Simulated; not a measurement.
# Cl8VCa6, r2SCAN: a self-consistent calculation at fixed positions

Program: an electronic-structure code (development build), plane waves with its own PAW datasets. The cell is a known structure type with other elements put in, then strained and with its atoms displaced. It was generated, and needn't be a real material.

## Input

Lengths are in Å, energies in eV and positions fractional. Keys for the starting density, mixing and convergence are left out.

```yaml
crystal:
  lattice:
    - [0.003188, 5.751703, 5.738801]
    - [5.72893, 0.000345, 5.741644]
    - [5.749766, 5.775382, -0.020491]
  atoms:
    - { symbol: Cl, position: [0.263006, 0.254717, 0.2433] }
    - { symbol: Cl, position: [0.726528, 0.770761, 0.75408] }
    - { symbol: V, position: [0.988012, 0.006953, 0.028577] }
    - { symbol: Ca, position: [0.517605, 0.971498, 0.994045] }
    - { symbol: Ca, position: [0.494457, 0.982441, 0.504252] }
    - { symbol: Ca, position: [0.980774, 0.493172, 0.510675] }
    - { symbol: Ca, position: [0.001816, 0.492469, 0.021028] }
    - { symbol: Ca, position: [0.475394, 0.52236, 0.99666] }
    - { symbol: Ca, position: [0.994377, 0.973742, 0.494502] }
    - { symbol: Cl, position: [0.759534, 0.237378, 0.247651] }
    - { symbol: Cl, position: [0.236506, 0.768213, 0.263228] }
    - { symbol: Cl, position: [0.251931, 0.753281, 0.756361] }
    - { symbol: Cl, position: [0.747424, 0.237907, 0.764308] }
    - { symbol: Cl, position: [0.251887, 0.248338, 0.761488] }
    - { symbol: Cl, position: [0.757802, 0.756441, 0.236106] }
kpoints:
  mp_grid: { grid: [3, 3, 3], shift: [0.5, 0.0, 0.5] }
magnetization:
  spin_polarized: false
scf:
  occupations: { method: gaussian, width: 0.0748 }
  lower_state_search: "off"
hamiltonian:
  pseudopotentials: { kind: paw }
  xc: r2scan
basis:
  ecutwfc: 500
```

## Result

- Free energy: -22537.9856 eV per cell, -1502.5324 eV per atom (its zero depends on the PAW datasets)
- Energy extrapolated to zero smearing: -22537.9698 eV per cell
- Valence electrons: 129
- k-points at the start of the run: 14
- Spin: not polarised

Electrons near each atom are the smooth valence density's integral over a sphere (radii in Å: Cl 1.28, V 1.40, Ca 1.40). The spheres may overlap, only waves up to 11 Å⁻¹ are summed, and the values aren't ionic charges.

| Atom | Electrons |
|---|---|
| Cl 1 | 6.28 |
| Cl 2 | 6.33 |
| V 3 | 11.77 |
| Ca 4 | 8.52 |
| Ca 5 | 8.47 |
| Ca 6 | 8.43 |
| Ca 7 | 8.46 |
| Ca 8 | 8.48 |
| Ca 9 | 8.52 |
| Cl 10 | 6.27 |
| Cl 11 | 6.29 |
| Cl 12 | 6.27 |
| Cl 13 | 6.24 |
| Cl 14 | 6.23 |
| Cl 15 | 6.28 |

Long-wave Fourier components of the smooth valence density, as its integral over the cell times exp(-iG·r), in electrons:

| h k l | d, Å | Re | Im |
|---|---|---|---|
| 0 0 1 | 6.665 | 13.2 | -2.22 |
| 1 1 1 | 6.634 | 11.7 | -1.70 |
| 0 1 0 | 6.633 | 14.2 | 3.77 |
| 1 0 0 | 6.629 | 11.3 | 1.42 |
| 1 0 1 | 5.763 | -4.72 | -5.11 |
| 1 1 0 | 5.750 | -4.65 | 0.13 |
| 0 1 1 | 5.738 | -4.96 | -2.30 |
| 0 1 -1 | 4.079 | -3.67 | 0.28 |
| 1 1 2 | 4.075 | -4.25 | -0.17 |
| 1 0 -1 | 4.068 | -4.12 | 4.81 |
| 2 1 1 | 4.062 | -3.57 | -2.67 |
| 1 -1 0 | 4.058 | -3.94 | 5.62 |
| 1 2 1 | 4.056 | -3.37 | -7.05 |
| 1 0 2 | 3.482 | 10.1 | -4.62 |

This state isn't known to be the ground state.
